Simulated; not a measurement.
# Rh2Cl7Rb3, r2SCAN: a self-consistent calculation at fixed positions

Program: an electronic-structure code (development build), plane waves with its own PAW datasets. The cell is a known structure type with other elements put in, at an estimated volume. It was generated, and needn't be a real material.

## Input

Lengths are in Å, energies in eV and positions fractional. Keys for the starting density, mixing and convergence are left out.

```yaml
crystal:
  lattice:
    - [0.0, 5.145337, 0.0]
    - [5.145337, 0.0, 0.0]
    - [2.572669, 2.572669, -13.217724]
  atoms:
    - { symbol: Rh, position: [0.4, 0.4, 0.2] }
    - { symbol: Rh, position: [0.6, 0.6, 0.8] }
    - { symbol: Cl, position: [0.6, 0.1, 0.8] }
    - { symbol: Cl, position: [0.1, 0.6, 0.8] }
    - { symbol: Cl, position: [0.4, 0.9, 0.2] }
    - { symbol: Cl, position: [0.9, 0.4, 0.2] }
    - { symbol: Cl, position: [0.295, 0.295, 0.41] }
    - { symbol: Cl, position: [0.705, 0.705, 0.59] }
    - { symbol: Cl, position: [0.5, 0.5, 0.0] }
    - { symbol: Rb, position: [0.0, 0.0, 0.0] }
    - { symbol: Rb, position: [0.18, 0.18, 0.64] }
    - { symbol: Rb, position: [0.82, 0.82, 0.36] }
kpoints:
  mp_grid: { grid: [4, 4, 2], shift: [0.5, 0.5, 0.0] }
magnetization:
  spin_polarized: false
scf:
  occupations: { method: fermi_dirac }
  lower_state_search: "off"
hamiltonian:
  pseudopotentials: { kind: paw }
  xc: r2scan
basis:
  ecutwfc: 500
```

## Result

- Free energy: -30264.9428 eV per cell, -2522.0786 eV per atom (its zero depends on the PAW datasets)
- Energy extrapolated to zero smearing: -30264.8362 eV per cell
- Valence electrons: 110
- k-points at the start of the run: 12
- Spin: not polarised

Electrons near each atom are the smooth valence density's integral over a sphere (radii in Å: Rh 1.40, Cl 1.28, Rb 1.40). The spheres may overlap, only waves up to 11 Å⁻¹ are summed, and the values aren't ionic charges.

| Atom | Electrons |
|---|---|
| Rh 1 | 15.73 |
| Rh 2 | 15.73 |
| Cl 3 | 6.21 |
| Cl 4 | 6.21 |
| Cl 5 | 6.21 |
| Cl 6 | 6.21 |
| Cl 7 | 6.16 |
| Cl 8 | 6.16 |
| Cl 9 | 6.17 |
| Rb 10 | 7.43 |
| Rb 11 | 7.46 |
| Rb 12 | 7.46 |

Long-wave Fourier components of the smooth valence density, as its integral over the cell times exp(-iG·r), in electrons:

| h k l | d, Å | Re | Im |
|---|---|---|---|
| 0 0 1 | 13.218 | 11.5 | 0.00 |
| 0 0 2 | 6.609 | -28.4 | 0.00 |
| 0 1 1 | 5.051 | -19.4 | 0.00 |
| 1 0 1 | 5.051 | -19.4 | 0.00 |
| 0 1 0 | 5.051 | -19.4 | 0.00 |
| 1 0 0 | 5.051 | -19.4 | 0.00 |
| 0 1 2 | 4.443 | 5.26 | 0.00 |
| 1 0 2 | 4.443 | 5.26 | 0.00 |
| 0 1 -1 | 4.443 | 5.26 | 0.00 |
| 1 0 -1 | 4.443 | 5.26 | 0.00 |
| 0 0 3 | 4.406 | -15.2 | 0.00 |
| 0 1 3 | 3.687 | 24.6 | 0.00 |
| 0 1 -2 | 3.687 | 24.6 | 0.00 |
| 1 0 3 | 3.687 | 24.6 | 0.00 |

This state isn't known to be the ground state.
